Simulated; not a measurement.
# Hg4Br4S4Cu4, PBE: a self-consistent calculation at fixed positions

Program: an electronic-structure code (development build), plane waves with its own PAW datasets. The cell is strained, with displaced atoms. It was generated, and needn't be a real material.

## Input

Lengths are in Å, energies in eV and positions fractional. Keys for the starting density, mixing and convergence are left out.

```yaml
crystal:
  lattice:
    - [10.374083, -0.013833, -0.10004]
    - [-0.012693, 9.579309, -0.001138]
    - [-0.041359, -0.000513, 4.205137]
  atoms:
    - { symbol: Hg, position: [0.248881, 0.228731, 0.521758] }
    - { symbol: Hg, position: [0.746938, 0.783025, 0.505387] }
    - { symbol: Br, position: [0.246261, 0.982337, 0.993865] }
    - { symbol: Br, position: [0.750672, 0.02774, 0.015074] }
    - { symbol: Hg, position: [0.49705, 0.490791, 0.483937] }
    - { symbol: Hg, position: [0.004986, 0.500309, 0.514217] }
    - { symbol: S, position: [0.498205, 0.241484, 0.491061] }
    - { symbol: S, position: [0.523691, 0.759116, 0.511397] }
    - { symbol: S, position: [0.988287, 0.745411, 0.513319] }
    - { symbol: S, position: [0.010011, 0.239167, 0.494658] }
    - { symbol: Br, position: [0.260363, 0.554106, 0.998287] }
    - { symbol: Br, position: [0.753341, 0.455952, 0.991035] }
    - { symbol: Cu, position: [0.575537, 0.20454, 0.001097] }
    - { symbol: Cu, position: [0.42523, 0.794954, 0.018801] }
    - { symbol: Cu, position: [0.071317, 0.786313, 0.999871] }
    - { symbol: Cu, position: [0.918365, 0.202495, 0.985013] }
kpoints:
  mp_grid: { grid: [2, 2, 4], shift: [0.0, 0.0, 0.0] }
magnetization:
  spin_polarized: false
scf:
  occupations: { method: fermi_dirac }
  lower_state_search: "off"
hamiltonian:
  pseudopotentials: { kind: paw }
  xc: pbe
basis:
  ecutwfc: 420
```

## Result

- Free energy: -96499.5113 eV per cell, -6031.2195 eV per atom (its zero depends on the PAW datasets)
- Energy extrapolated to zero smearing: -96499.4985 eV per cell
- Valence electrons: 208
- k-points at the start of the run: 12
- Spin: not polarised

Electrons near each atom are the smooth valence density's integral over a sphere (radii in Å: Hg 1.40, Br 1.40, S 1.32, Cu 1.40). The spheres may overlap, only waves up to 11 Å⁻¹ are summed, and the values aren't ionic charges.

| Atom | Electrons |
|---|---|
| Hg 1 | 18.47 |
| Hg 2 | 18.56 |
| Br 3 | 6.07 |
| Br 4 | 6.10 |
| Hg 5 | 18.51 |
| Hg 6 | 18.56 |
| S 7 | 5.38 |
| S 8 | 5.38 |
| S 9 | 5.41 |
| S 10 | 5.33 |
| Br 11 | 6.00 |
| Br 12 | 6.01 |
| Cu 13 | 18.48 |
| Cu 14 | 18.33 |
| Cu 15 | 18.41 |
| Cu 16 | 18.44 |

Long-wave Fourier components of the smooth valence density, as its integral over the cell times exp(-iG·r), in electrons:

| h k l | d, Å | Re | Im |
|---|---|---|---|
| 1 0 0 | 10.373 | -0.47 | 1.03 |
| 0 1 0 | 9.579 | -10.2 | -0.95 |
| 1 -1 0 | 7.047 | -0.58 | 1.59 |
| 1 1 0 | 7.028 | -0.87 | 4.11 |
| 2 0 0 | 5.186 | 36.5 | -0.56 |
| 0 2 0 | 4.790 | -55.1 | 0.03 |
| 2 -1 0 | 4.566 | -27.4 | -0.87 |
| 2 1 0 | 4.556 | -25.7 | 1.55 |
| 1 -2 0 | 4.353 | -2.81 | 3.33 |
| 1 2 0 | 4.344 | 2.30 | -4.77 |
| 0 0 1 | 4.205 | 6.15 | 2.27 |
| 1 0 -1 | 3.923 | -0.29 | -5.00 |
| 1 0 1 | 3.870 | 0.26 | 7.17 |
| 0 1 -1 | 3.850 | 37.6 | 1.23 |

This state isn't known to be the ground state.
